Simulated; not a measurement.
# In3Tm, r2SCAN: a self-consistent calculation at fixed positions

Program: an electronic-structure code (development build), plane waves with its own PAW datasets. The cell is strained, with displaced atoms. It was generated, and needn't be a real material.

## Input

Lengths are in Å, energies in eV and positions fractional. Keys for the starting density, mixing and convergence are left out.

```yaml
crystal:
  lattice:
    - [4.498029, -0.019345, -0.032543]
    - [-0.019345, 4.551987, 0.024193]
    - [-0.032543, 0.024193, 4.519229]
  atoms:
    - { symbol: In, position: [0.102603, 0.487144, 0.478562] }
    - { symbol: In, position: [0.45142, 0.956525, 0.513791] }
    - { symbol: In, position: [0.408652, 0.494877, 0.976565] }
    - { symbol: Tm, position: [0.000296, 0.042452, 0.010015] }
kpoints:
  mp_grid: { grid: [4, 4, 4], shift: [0.5, 0.0, 0.5] }
magnetization:
  spin_polarized: false
scf:
  occupations: { method: fermi_dirac }
  lower_state_search: standard
hamiltonian:
  pseudopotentials: { kind: paw }
  xc: r2scan
basis:
  ecutwfc: 500
```

## Result

- Free energy: -29757.4395 eV per cell, -7439.3599 eV per atom (its zero depends on the PAW datasets)
- Energy extrapolated to zero smearing: -29757.2936 eV per cell
- Valence electrons: 62
- k-points at the start of the run: 32
- Spin: not polarised

Electrons near each atom are the smooth valence density's integral over a sphere (radii in Å: In 1.40, Tm 1.40). The spheres may overlap, only waves up to 11 Å⁻¹ are summed, and the values aren't ionic charges.

| Atom | Electrons |
|---|---|
| In 1 | 11.75 |
| In 2 | 11.63 |
| In 3 | 11.72 |
| Tm 4 | 21.00 |

Long-wave Fourier components of the smooth valence density, as its integral over the cell times exp(-iG·r), in electrons:

| h k l | d, Å | Re | Im |
|---|---|---|---|
| 0 1 0 | 4.552 | 8.05 | -3.50 |
| 0 0 1 | 4.519 | 8.99 | -0.23 |
| 1 0 0 | 4.498 | 9.07 | -14.4 |
| 0 1 1 | 3.224 | 7.51 | -6.55 |
| 1 -1 0 | 3.213 | 8.65 | 13.5 |
| 1 0 -1 | 3.211 | 10.7 | 6.32 |
| 0 1 -1 | 3.190 | 8.52 | -5.65 |
| 1 1 0 | 3.186 | 8.79 | 0.05 |
| 1 0 1 | 3.165 | 11.0 | -0.77 |
| 1 -1 -1 | 2.641 | 30.9 | 2.98 |
| 1 1 -1 | 2.607 | 30.2 | -0.20 |
| 1 1 1 | 2.600 | 30.1 | 0.17 |
| 1 -1 1 | 2.597 | 31.1 | 3.04 |
| 0 2 0 | 2.276 | 27.2 | -2.46 |

This state isn't known to be the ground state.
